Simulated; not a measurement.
# Rh6Hf2, PBE: a self-consistent calculation at fixed positions

Program: an electronic-structure code (development build), plane waves with its own PAW datasets. The cell is strained, with displaced atoms. It was generated, and needn't be a real material.

## Input

Lengths are in Å, energies in eV and positions fractional. Keys for the starting density, mixing and convergence are left out.

```yaml
crystal:
  lattice:
    - [3.988419, 0.0033, -3.982507]
    - [0.000756, 3.986609, -0.002544]
    - [3.984453, -0.001787, 3.978541]
  atoms:
    - { symbol: Rh, position: [0.248756, 0.498136, 0.768396] }
    - { symbol: Rh, position: [0.725651, 0.511595, 0.253944] }
    - { symbol: Rh, position: [0.99811, 0.998908, 0.510926] }
    - { symbol: Rh, position: [0.514193, 0.977237, 0.997168] }
    - { symbol: Rh, position: [0.230504, 0.510081, 0.258825] }
    - { symbol: Rh, position: [0.738241, 0.496688, 0.757002] }
    - { symbol: Hf, position: [0.989443, 0.994813, 0.020633] }
    - { symbol: Hf, position: [0.493, 0.983846, 0.536134] }
kpoints:
  mp_grid: { grid: [3, 5, 3], shift: [0.5, 0.5, 0.0] }
magnetization:
  spin_polarized: false
scf:
  occupations: { method: gaussian, width: 0.1558 }
  lower_state_search: "off"
hamiltonian:
  pseudopotentials: { kind: paw }
  xc: pbe
basis:
  ecutwfc: 420
```

## Result

- Free energy: -69865.4400 eV per cell, -8733.1800 eV per atom (its zero depends on the PAW datasets)
- Energy extrapolated to zero smearing: -69865.4014 eV per cell
- Valence electrons: 154
- k-points at the start of the run: 23
- Spin: not polarised

Electrons near each atom are the smooth valence density's integral over a sphere (radii in Å: Rh 1.40, Hf 1.40). The spheres may overlap, only waves up to 11 Å⁻¹ are summed, and the values aren't ionic charges.

| Atom | Electrons |
|---|---|
| Rh 1 | 16.35 |
| Rh 2 | 16.33 |
| Rh 3 | 16.30 |
| Rh 4 | 16.42 |
| Rh 5 | 16.30 |
| Rh 6 | 16.39 |
| Hf 7 | 24.11 |
| Hf 8 | 24.15 |

Long-wave Fourier components of the smooth valence density, as its integral over the cell times exp(-iG·r), in electrons:

| h k l | d, Å | Re | Im |
|---|---|---|---|
| 1 0 0 | 5.636 | -1.39 | 1.90 |
| 0 0 1 | 5.631 | 1.59 | 3.38 |
| 0 1 0 | 3.987 | 14.5 | 6.02 |
| 1 0 1 | 3.986 | 14.2 | -4.35 |
| 1 0 -1 | 3.981 | 13.6 | 9.70 |
| 1 1 0 | 3.256 | 1.20 | -1.16 |
| 0 1 -1 | 3.255 | -2.15 | -2.52 |
| 1 -1 0 | 3.253 | 1.42 | 4.48 |
| 0 1 1 | 3.253 | 0.96 | 3.00 |
| 1 1 1 | 2.819 | 13.0 | -1.11 |
| 1 1 -1 | 2.819 | 11.5 | 8.51 |
| 1 -1 1 | 2.818 | 12.7 | -2.89 |
| 2 0 0 | 2.818 | 13.5 | -5.08 |
| 0 0 2 | 2.815 | 11.0 | -7.79 |

This state isn't known to be the ground state.
